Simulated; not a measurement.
# W2Cu2O8, a composed functional: a self-consistent calculation at fixed positions

Program: an electronic-structure code (development build), plane waves with its own PAW datasets. The cell matches entry 4000808 of the Crystallography Open Database, at 0.995 times its volume per atom.

## Input

Lengths are in Å, energies in eV and positions fractional. Keys for the starting density, mixing and convergence are left out.

```yaml
crystal:
  lattice:
    - [4.68693911, 0.0, 0.0]
    - [0.71657758, 5.77772311, 0.0]
    - [-0.20299088, -0.11520187, 4.86202798]
  atoms:
    - { symbol: W, position: [0.02109, 0.17346, 0.25401] }
    - { symbol: W, position: [0.97891, 0.82654, 0.74599] }
    - { symbol: Cu, position: [0.4956, 0.6596, 0.2456] }
    - { symbol: Cu, position: [0.5044, 0.3404, 0.7544] }
    - { symbol: O, position: [0.251, 0.3543, 0.426] }
    - { symbol: O, position: [0.749, 0.6457, 0.574] }
    - { symbol: O, position: [0.217, 0.8825, 0.43] }
    - { symbol: O, position: [0.783, 0.1175, 0.57] }
    - { symbol: O, position: [0.734, 0.3803, 0.096] }
    - { symbol: O, position: [0.266, 0.6197, 0.904] }
    - { symbol: O, position: [0.783, 0.9075, 0.053] }
    - { symbol: O, position: [0.217, 0.0925, 0.947] }
kpoints:
  mp_grid: { grid: [4, 3, 4], shift: [0.5, 0.5, 0.0] }
magnetization:
  spin_polarized: false
scf:
  occupations: { method: cold, width: 0.1407 }
  lower_state_search: "off"
hamiltonian:
  pseudopotentials: { kind: paw }
  xc: { exchange: rpbe, correlation: lyp }
basis:
  ecutwfc: 420
```

## Result

- Free energy: -38590.0902 eV per cell, -3215.8408 eV per atom (its zero depends on the PAW datasets)
- Energy extrapolated to zero smearing: -38590.0886 eV per cell
- Valence electrons: 114
- k-points at the start of the run: 24
- Spin: not polarised

Electrons near each atom are the smooth valence density's integral over a sphere (radii in Å: W 1.40, Cu 1.40, O 0.95). The spheres may overlap, only waves up to 11 Å⁻¹ are summed, and the values aren't ionic charges.

| Atom | Electrons |
|---|---|
| W 1 | 13.69 |
| W 2 | 13.69 |
| Cu 3 | 18.89 |
| Cu 4 | 18.89 |
| O 5 | 5.81 |
| O 6 | 5.81 |
| O 7 | 5.81 |
| O 8 | 5.81 |
| O 9 | 5.79 |
| O 10 | 5.79 |
| O 11 | 5.81 |
| O 12 | 5.81 |

Long-wave Fourier components of the smooth valence density, as its integral over the cell times exp(-iG·r), in electrons:

| h k l | d, Å | Re | Im |
|---|---|---|---|
| 0 1 0 | 5.776 | -5.62 | 0.00 |
| 0 0 1 | 4.862 | 0.10 | 0.00 |
| 1 0 0 | 4.648 | -9.98 | 0.00 |
| 1 1 0 | 3.858 | 27.9 | 0.00 |
| 0 1 -1 | 3.764 | -8.20 | 0.00 |
| 0 1 1 | 3.677 | 8.25 | 0.00 |
| 1 0 -1 | 3.426 | 0.95 | 0.00 |
| 1 -1 0 | 3.423 | 28.7 | 0.00 |
| 1 0 1 | 3.297 | -4.61 | 0.00 |
| 1 1 -1 | 3.095 | 40.9 | 0.00 |
| 1 1 1 | 2.954 | -34.7 | 0.00 |
| 0 2 0 | 2.888 | -17.2 | 0.00 |
| 1 -1 -1 | 2.818 | -32.6 | 0.00 |
| 1 -1 1 | 2.780 | 31.4 | 0.00 |

This state isn't known to be the ground state.
